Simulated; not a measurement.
# N2CLi2, r2SCAN0: a self-consistent calculation at fixed positions

Program: an electronic-structure code (development build), plane waves with its own PAW datasets. The cell is strained, with displaced atoms. It was generated, and needn't be a real material.

## Input

Lengths are in Å, energies in eV and positions fractional. Keys for the starting density, mixing and convergence are left out.

```yaml
crystal:
  lattice:
    - [-0.008371, 3.780566, 0.015836]
    - [3.755832, -0.008371, -0.066594]
    - [1.95201, 1.867483, -4.385163]
  atoms:
    - { symbol: "N", position: [0.129794, 0.141589, 0.715655] }
    - { symbol: "N", position: [0.863116, 0.888597, 0.274106] }
    - { symbol: C, position: [0.015043, 0.977252, 0.010855] }
    - { symbol: Li, position: [0.742209, 0.236558, 0.511216] }
    - { symbol: Li, position: [0.235071, 0.753253, 0.504549] }
kpoints:
  mp_grid: { grid: [3, 3, 3], shift: [0, 0, 0] }
magnetization:
  spin_polarized: false
scf:
  occupations: { method: fermi_dirac }
hamiltonian:
  pseudopotentials: { kind: paw }
  xc: r2scan0
basis:
  ecutwfc: 500
```

## Result

The hybrid ran on the mesh above. Its free energy and density were then corrected to a 5×5×4 mesh, by adding the change that an r2SCAN run showed between the two meshes.

- Free energy: -1434.1169 eV per cell, -286.8234 eV per atom (its zero depends on the PAW datasets)
- Valence electrons: 20
- k-points at the start of the run: 14
- Spin: not polarised

Electrons near each atom are the smooth valence density's integral over a sphere (radii in Å: N 1.02, C 1.06, Li 1.40). The spheres may overlap, only waves up to 11 Å⁻¹ are summed, and the values aren't ionic charges.

| Atom | Electrons |
|---|---|
| N 1 | 5.28 |
| N 2 | 5.51 |
| C 3 | 5.24 |
| Li 4 | 3.14 |
| Li 5 | 3.13 |

Long-wave Fourier components of the smooth valence density, as the integral over the cell of the density times exp(-iG·r), in electrons:

| h k l | d, Å | Re | Im |
|---|---|---|---|
| 0 0 1 | 4.358 | -3.28 | 0.05 |
| 0 1 1 | 3.493 | 6.80 | -0.10 |
| 1 0 0 | 3.479 | 7.77 | -0.11 |
| 1 0 1 | 3.458 | 6.96 | -0.11 |
| 0 1 0 | 3.404 | 7.98 | -0.19 |
| 1 -1 0 | 2.669 | 4.54 | 0.17 |
| 1 1 1 | 2.658 | 4.53 | -0.48 |
| 0 1 2 | 2.338 | -3.43 | 0.09 |
| 1 0 -1 | 2.313 | -3.11 | 0.08 |
| 1 -1 -1 | 2.309 | 3.50 | 0.04 |
| 1 0 2 | 2.294 | -3.11 | -0.77 |
| 1 1 2 | 2.289 | 3.10 | -0.15 |
| 0 1 -1 | 2.259 | -3.13 | 0.85 |
| 1 1 0 | 2.250 | 4.29 | 0.48 |

This state isn't known to be the ground state.
